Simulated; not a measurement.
# Pd2SnMn, HSE06: a self-consistent calculation at fixed positions

Program: an electronic-structure code (development build), plane waves with its own PAW datasets. The cell is strained, with displaced atoms. It was generated, and needn't be a real material.

## Input

Lengths are in Å, energies in eV and positions fractional. Keys for the starting density, mixing and convergence are left out.

```yaml
crystal:
  lattice:
    - [-0.01581, 3.056166, 3.107893]
    - [3.099333, -0.04786, 3.139943]
    - [3.051809, 3.040692, -0.000336]
  atoms:
    - { symbol: Pd, position: [0.467525, 0.522338, 0.51097], spin: 1.0 }
    - { symbol: Sn, position: [0.724267, 0.723582, 0.772928] }
    - { symbol: Mn, position: [0.23455, 0.226726, 0.258057], spin: 4.5 }
    - { symbol: Pd, position: [0.990642, 0.000325, 0.999007], spin: 1.0 }
kpoints:
  mp_grid: { grid: [3, 3, 3], shift: [0, 0, 0] }
magnetization:
  spin_polarized: true
scf:
  occupations: { method: fermi_dirac }
hamiltonian:
  pseudopotentials: { kind: paw }
  xc: hse06
basis:
  ecutwfc: 420
```

## Result

The hybrid ran on the mesh above. Its free energy and density were then corrected to a 5×5×5 mesh, by adding the change that a PBE run showed between the two meshes.

- Free energy: -23879.4570 eV per cell, -5969.8643 eV per atom (its zero depends on the PAW datasets)
- Valence electrons: 65
- k-points at the start of the run: 14
- Spin: collinear
- Total spin moment of the cell: about 4.7 μB

Electrons near each atom are the smooth valence density's integral over a sphere (radii in Å: Pd 1.40, Sn 1.40, Mn 1.40). The spheres may overlap, only waves up to 11 Å⁻¹ are summed, and the values aren't ionic charges. The spin moments are the program's own, from other spheres that don't overlap.

| Atom | Electrons | Spin moment, μB |
|---|---|---|
| Pd 1 | 17.68 | 0.13 |
| Sn 2 | 12.59 | -0.02 |
| Mn 3 | 14.30 | 4.29 |
| Pd 4 | 17.66 | 0.14 |

Long-wave Fourier components of the smooth valence density, as its integral over the cell times exp(-iG·r), in electrons:

| h k l | d, Å | Re | Im |
|---|---|---|---|
| 0 1 0 | 3.621 | 0.26 | -0.17 |
| 1 0 0 | 3.571 | -0.15 | -4.00 |
| 0 0 1 | 3.547 | 0.79 | -1.12 |
| 1 1 1 | 3.546 | -0.51 | 2.88 |
| 1 1 0 | 3.124 | 5.87 | -3.85 |
| 0 1 1 | 3.083 | 4.87 | -3.65 |
| 1 0 1 | 3.072 | 4.94 | 1.76 |
| 1 2 1 | 2.205 | 30.2 | 4.04 |
| 0 1 -1 | 2.202 | 30.6 | 2.72 |
| 1 -1 0 | 2.199 | 30.5 | 2.94 |
| 1 0 -1 | 2.183 | 30.1 | 5.65 |
| 2 1 1 | 2.179 | 29.8 | 6.96 |
| 1 1 2 | 2.154 | 30.1 | 1.33 |
| 1 2 0 | 1.893 | -0.39 | 3.21 |

This state isn't known to be the ground state.
